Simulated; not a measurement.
# Ni2As2, r2SCAN +U: a self-consistent calculation at fixed positions

Program: an electronic-structure code (development build), plane waves with its own PAW datasets. The cell is a known structure type with other elements put in, at an estimated volume. It was generated, and needn't be a real material.

## Input

Lengths are in Å, energies in eV and positions fractional. Keys for the starting density, mixing and convergence are left out.

```yaml
crystal:
  lattice:
    - [2.73037573, 2.73037573, 0.0]
    - [-2.73037573, 2.73037573, 0.0]
    - [0.0, 0.0, 5.46075146]
  atoms:
    - { symbol: Ni, position: [0.0, 0.0, 0.0], spin: 1.07 }
    - { symbol: Ni, position: [0.5, 0.5, 0.5], spin: 1.07 }
    - { symbol: As, position: [0.5, 0.0, 0.25], spin: 1.07 }
    - { symbol: As, position: [0.0, 0.5, 0.75], spin: 1.07 }
kpoints:
  mp_grid: { grid: [5, 5, 4], shift: [0.5, 0.5, 0.5] }
magnetization:
  spin_polarized: true
scf:
  occupations: { method: gaussian, width: 0.094 }
  lower_state_search: "off"
hamiltonian:
  pseudopotentials: { kind: paw }
  xc: r2scan
  hubbard:
    projectors: all-electron-ortho-atomic
    sites: [{ species: Ni, l: d, u_eff: 2.77 }]
basis:
  ecutwfc: 500
```

## Result

- Free energy: -21416.4660 eV per cell, -5354.1165 eV per atom (its zero depends on the PAW datasets)
- Valence electrons: 66
- Spin: collinear
- Total spin moment of the cell: about 0.4 μB

Electrons near each atom are the smooth valence density's integral over a sphere (radii in Å: Ni 1.38, As 1.40). The spheres may overlap, only waves up to 11 Å⁻¹ are summed, and the values aren't ionic charges. The spin moments are the program's own, from other spheres that don't overlap.

| Atom | Electrons | Spin moment, μB |
|---|---|---|
| Ni 1 | 17.75 | 0.15 |
| Ni 2 | 17.75 | 0.15 |
| As 3 | 14.06 | 0.01 |
| As 4 | 14.06 | 0.01 |

Long-wave Fourier components of the smooth valence density, as the integral over the cell of the density times exp(-iG·r), in electrons:

| h k l | d, Å | Re | Im |
|---|---|---|---|
| 0 1 1 | 3.153 | 27.9 | -20.6 |
| 0 1 -1 | 3.153 | 27.9 | 20.6 |
| 1 0 1 | 3.153 | 27.9 | 20.6 |
| 1 0 -1 | 3.153 | 27.9 | -20.6 |
| 0 0 2 | 2.730 | 7.24 | 0.00 |
| 1 1 0 | 2.730 | 7.24 | 0.00 |
| 1 -1 0 | 2.730 | 7.24 | 0.00 |
| 0 2 0 | 1.931 | 34.2 | 0.00 |
| 1 1 2 | 1.931 | 34.2 | 0.00 |
| 1 1 -2 | 1.931 | 34.2 | 0.00 |
| 1 -1 2 | 1.931 | 34.2 | 0.00 |
| 1 -1 -2 | 1.931 | 34.2 | 0.00 |
| 2 0 0 | 1.931 | 34.2 | 0.00 |
| 0 1 3 | 1.647 | 17.5 | 11.4 |

This state isn't known to be the ground state.
